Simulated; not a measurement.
# PrSi2Ru2, r2SCAN: a self-consistent calculation at fixed positions

Program: an electronic-structure code (development build), plane waves with its own PAW datasets. The cell is a known structure type with other elements put in, then strained and with its atoms displaced. It was generated, and needn't be a real material.

## Input

Lengths are in Å, energies in eV and positions fractional. Keys for the starting density, mixing and convergence are left out.

```yaml
crystal:
  lattice:
    - [-0.059696, 4.116475, 0.052153]
    - [4.230892, -0.059696, 0.079218]
    - [1.991503, 1.966442, -5.08354]
  atoms:
    - { symbol: Pr, position: [0.979647, 0.999256, 0.007763] }
    - { symbol: Si, position: [0.368489, 0.369196, 0.250864] }
    - { symbol: Si, position: [0.641326, 0.627852, 0.735413] }
    - { symbol: Ru, position: [0.735687, 0.248883, 0.50626] }
    - { symbol: Ru, position: [0.250957, 0.777337, 0.484826] }
kpoints:
  mp_grid: { grid: [5, 5, 4], shift: [0.0, 0.0, 0.5] }
magnetization:
  spin_polarized: false
scf:
  occupations: { method: fermi_dirac }
  lower_state_search: standard
hamiltonian:
  pseudopotentials: { kind: paw }
  xc: r2scan
basis:
  ecutwfc: 500
```

## Result

- Free energy: -20011.3354 eV per cell, -4002.2671 eV per atom (its zero depends on the PAW datasets)
- Energy extrapolated to zero smearing: -20011.1673 eV per cell
- Valence electrons: 53
- k-points at the start of the run: 50
- Spin: not polarised

Electrons near each atom are the smooth valence density's integral over a sphere (radii in Å: Pr 1.40, Si 1.40, Ru 1.40). The spheres may overlap, only waves up to 11 Å⁻¹ are summed, and the values aren't ionic charges.

| Atom | Electrons |
|---|---|
| Pr 1 | 10.35 |
| Si 2 | 3.77 |
| Si 3 | 3.78 |
| Ru 4 | 15.35 |
| Ru 5 | 15.35 |

Long-wave Fourier components of the smooth valence density, as its integral over the cell times exp(-iG·r), in electrons:

| h k l | d, Å | Re | Im |
|---|---|---|---|
| 0 0 1 | 5.145 | -17.6 | -1.23 |
| 0 1 0 | 3.963 | 7.16 | -0.17 |
| 0 1 1 | 3.860 | 4.42 | -0.44 |
| 1 0 0 | 3.854 | 3.87 | 0.99 |
| 1 0 1 | 3.787 | 4.26 | 0.53 |
| 1 -1 0 | 2.993 | -11.6 | -1.84 |
| 1 1 1 | 2.906 | -11.5 | 0.73 |
| 0 1 -1 | 2.714 | 3.21 | 0.52 |
| 1 0 -1 | 2.668 | 7.67 | 0.75 |
| 0 1 2 | 2.616 | 4.66 | -0.29 |
| 1 0 2 | 2.602 | 6.78 | 0.33 |
| 1 -1 1 | 2.596 | 20.7 | 2.86 |
| 1 1 0 | 2.579 | 20.4 | -0.10 |
| 1 -1 -1 | 2.578 | 20.5 | 2.35 |

This state isn't known to be the ground state.
